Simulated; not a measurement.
# K2PtCl6, r2SCAN: a self-consistent calculation at fixed positions

Program: an electronic-structure code (development build), plane waves with its own PAW datasets. The cell is strained, with displaced atoms. It was generated, and needn't be a real material.

## Input

Lengths are in Å, energies in eV and positions fractional. Keys for the starting density, mixing and convergence are left out.

```yaml
crystal:
  lattice:
    - [0.072479, 4.817579, 4.703678]
    - [4.68526, 0.003939, 4.772218]
    - [4.7221, 4.922959, -0.032901]
  atoms:
    - { symbol: K, position: [0.284806, 0.216427, 0.222862] }
    - { symbol: K, position: [0.741977, 0.725073, 0.791493] }
    - { symbol: Pt, position: [0.003228, 0.017781, 0.968468] }
    - { symbol: Cl, position: [0.782564, 0.197232, 0.252965] }
    - { symbol: Cl, position: [0.261372, 0.713996, 0.271498] }
    - { symbol: Cl, position: [0.247843, 0.753942, 0.740392] }
    - { symbol: Cl, position: [0.795465, 0.224394, 0.728194] }
    - { symbol: Cl, position: [0.2792, 0.21203, 0.728568] }
    - { symbol: Cl, position: [0.78241, 0.744289, 0.211183] }
kpoints:
  mp_grid: { grid: [4, 3, 3], shift: [0.0, 0.5, 0.5] }
magnetization:
  spin_polarized: false
scf:
  occupations: { method: fermi_dirac }
  lower_state_search: "off"
hamiltonian:
  pseudopotentials: { kind: paw }
  xc: r2scan
basis:
  ecutwfc: 500
```

## Result

- Free energy: -22134.6447 eV per cell, -2459.4050 eV per atom (its zero depends on the PAW datasets)
- Energy extrapolated to zero smearing: -22134.6443 eV per cell
- Valence electrons: 78
- k-points at the start of the run: 19
- Spin: not polarised

Electrons near each atom are the smooth valence density's integral over a sphere (radii in Å: K 1.40, Pt 1.40, Cl 1.28). The spheres may overlap, only waves up to 11 Å⁻¹ are summed, and the values aren't ionic charges.

| Atom | Electrons |
|---|---|
| K 1 | 7.81 |
| K 2 | 7.81 |
| Pt 3 | 17.32 |
| Cl 4 | 6.36 |
| Cl 5 | 6.15 |
| Cl 6 | 6.28 |
| Cl 7 | 6.34 |
| Cl 8 | 6.31 |
| Cl 9 | 6.25 |

Long-wave Fourier components of the smooth valence density, as the integral over the cell of the density times exp(-iG·r), in electrons:

| h k l | d, Å | Re | Im |
|---|---|---|---|
| 0 0 1 | 5.563 | 16.6 | 2.83 |
| 1 1 1 | 5.515 | 14.6 | 0.97 |
| 0 1 0 | 5.507 | 18.2 | -1.04 |
| 1 0 0 | 5.404 | 15.6 | -0.60 |
| 1 0 1 | 4.867 | 11.4 | 5.45 |
| 1 1 0 | 4.753 | 11.3 | -1.86 |
| 0 1 1 | 4.666 | 11.1 | 2.98 |
| 0 1 -1 | 3.437 | 13.8 | -1.29 |
| 1 1 2 | 3.408 | 13.3 | 4.84 |
| 2 1 1 | 3.365 | 14.7 | 1.89 |
| 1 2 1 | 3.343 | 14.7 | -0.27 |
| 1 -1 0 | 3.330 | 14.6 | 0.50 |
| 1 0 -1 | 3.317 | 13.8 | -0.36 |
| 1 0 2 | 2.951 | 7.58 | 4.39 |

This state isn't known to be the ground state.
